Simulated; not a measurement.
# I6MgAs, r2SCAN: a self-consistent calculation at fixed positions

Program: an electronic-structure code (development build), plane waves with its own PAW datasets. The cell is a known structure type with other elements put in, at an estimated volume. It was generated, and needn't be a real material.

## Input

Lengths are in Å, energies in eV and positions fractional. Keys for the starting density, mixing and convergence are left out.

```yaml
crystal:
  lattice:
    - [3.627432, 6.282887, 0.0]
    - [-3.627432, 6.282887, 0.0]
    - [0.0, -4.188591, 6.545883]
  atoms:
    - { symbol: I, position: [0.244, 0.624, 0.775] }
    - { symbol: I, position: [0.907, 0.244, 0.775] }
    - { symbol: I, position: [0.624, 0.907, 0.775] }
    - { symbol: I, position: [0.756, 0.376, 0.225] }
    - { symbol: I, position: [0.093, 0.756, 0.225] }
    - { symbol: I, position: [0.376, 0.093, 0.225] }
    - { symbol: Mg, position: [0.5, 0.5, 0.5] }
    - { symbol: As, position: [0.0, 0.0, 0.0] }
kpoints:
  mp_grid: { grid: [3, 3, 3], shift: [0.0, 0.0, 0.5] }
magnetization:
  spin_polarized: false
scf:
  occupations: { method: fermi_dirac }
  lower_state_search: "off"
hamiltonian:
  pseudopotentials: { kind: paw }
  xc: r2scan
basis:
  ecutwfc: 500
```

## Result

- Free energy: -51961.5789 eV per cell, -6495.1974 eV per atom (its zero depends on the PAW datasets)
- Energy extrapolated to zero smearing: -51961.4730 eV per cell
- Valence electrons: 127
- k-points at the start of the run: 6
- Spin: not polarised

Electrons near each atom are the smooth valence density's integral over a sphere (radii in Å: I 1.40, Mg 1.40, As 1.40). The spheres may overlap, only waves up to 11 Å⁻¹ are summed, and the values aren't ionic charges.

| Atom | Electrons |
|---|---|
| I 1 | 15.09 |
| I 2 | 15.09 |
| I 3 | 15.09 |
| I 4 | 15.09 |
| I 5 | 15.09 |
| I 6 | 15.09 |
| Mg 7 | 8.63 |
| As 8 | 13.98 |

Long-wave Fourier components of the smooth valence density, as its integral over the cell times exp(-iG·r), in electrons:

| h k l | d, Å | Re | Im |
|---|---|---|---|
| 0 0 1 | 6.546 | 18.6 | 0.00 |
| 1 0 0 | 5.984 | 9.13 | 0.00 |
| 0 1 0 | 5.984 | 9.13 | 0.00 |
| 1 1 -1 | 5.984 | 9.13 | 0.00 |
| 0 1 -1 | 5.292 | 28.8 | 0.00 |
| 1 0 -1 | 5.292 | 28.8 | 0.00 |
| 1 1 0 | 5.292 | 28.8 | 0.00 |
| 1 0 1 | 3.869 | 13.3 | 0.00 |
| 0 1 1 | 3.869 | 13.3 | 0.00 |
| 1 1 -2 | 3.869 | 13.3 | 0.00 |
| 2 1 -1 | 3.627 | -15.4 | 0.00 |
| 1 2 -1 | 3.627 | -15.4 | 0.00 |
| 1 -1 0 | 3.627 | -15.4 | 0.00 |
| 1 1 1 | 3.330 | 1.62 | 0.00 |

This state isn't known to be the ground state.
